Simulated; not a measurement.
# O3SrHf, BLYP: a self-consistent calculation at fixed positions

Program: an electronic-structure code (development build), plane waves with its own PAW datasets. The cell matches entry 1521392 of the Crystallography Open Database, at 1.010 times its volume per atom.

## Input

Lengths are in Å, energies in eV and positions fractional. Keys for the starting density, mixing and convergence are left out.

```yaml
crystal:
  lattice:
    - [4.12677, 0.0, 0.0]
    - [0.0, 4.12677, 0.0]
    - [0.0, 0.0, 4.12677]
  atoms:
    - { symbol: O, position: [0.5, 0.0, 0.0] }
    - { symbol: O, position: [0.0, 0.5, 0.0] }
    - { symbol: O, position: [0.0, 0.0, 0.5] }
    - { symbol: Sr, position: [0.5, 0.5, 0.5] }
    - { symbol: Hf, position: [0.0, 0.0, 0.0] }
kpoints:
  mp_grid: { grid: [4, 4, 4], shift: [0.0, 0.0, 0.0] }
magnetization:
  spin_polarized: false
scf:
  occupations: { method: fermi_dirac }
  lower_state_search: "off"
hamiltonian:
  pseudopotentials: { kind: paw }
  xc: blyp
basis:
  ecutwfc: 420
```

## Result

- Free energy: -21019.4544 eV per cell, -4203.8909 eV per atom (its zero depends on the PAW datasets)
- Energy extrapolated to zero smearing: -21019.4544 eV per cell
- Valence electrons: 54
- k-points at the start of the run: 10
- Spin: not polarised

Electrons near each atom are the smooth valence density's integral over a sphere (radii in Å: O 0.95, Sr 1.40, Hf 1.40). The spheres may overlap, only waves up to 11 Å⁻¹ are summed, and the values aren't ionic charges.

| Atom | Electrons |
|---|---|
| O 1 | 5.77 |
| O 2 | 5.77 |
| O 3 | 5.77 |
| Sr 4 | 7.97 |
| Hf 5 | 24.56 |

Long-wave Fourier components of the smooth valence density, as its integral over the cell times exp(-iG·r), in electrons:

| h k l | d, Å | Re | Im |
|---|---|---|---|
| 0 0 1 | 4.127 | 19.5 | 0.00 |
| 0 1 0 | 4.127 | 19.5 | 0.00 |
| 1 0 0 | 4.127 | 19.5 | 0.00 |
| 0 1 1 | 2.918 | 17.0 | 0.00 |
| 0 1 -1 | 2.918 | 17.0 | 0.00 |
| 1 0 1 | 2.918 | 17.0 | 0.00 |
| 1 0 -1 | 2.918 | 17.0 | 0.00 |
| 1 1 0 | 2.918 | 17.0 | 0.00 |
| 1 -1 0 | 2.918 | 17.0 | 0.00 |
| 1 1 1 | 2.383 | -0.11 | 0.00 |
| 1 1 -1 | 2.383 | -0.11 | 0.00 |
| 1 -1 1 | 2.383 | -0.11 | 0.00 |
| 1 -1 -1 | 2.383 | -0.11 | 0.00 |
| 0 0 2 | 2.063 | 24.8 | 0.00 |

This state isn't known to be the ground state.
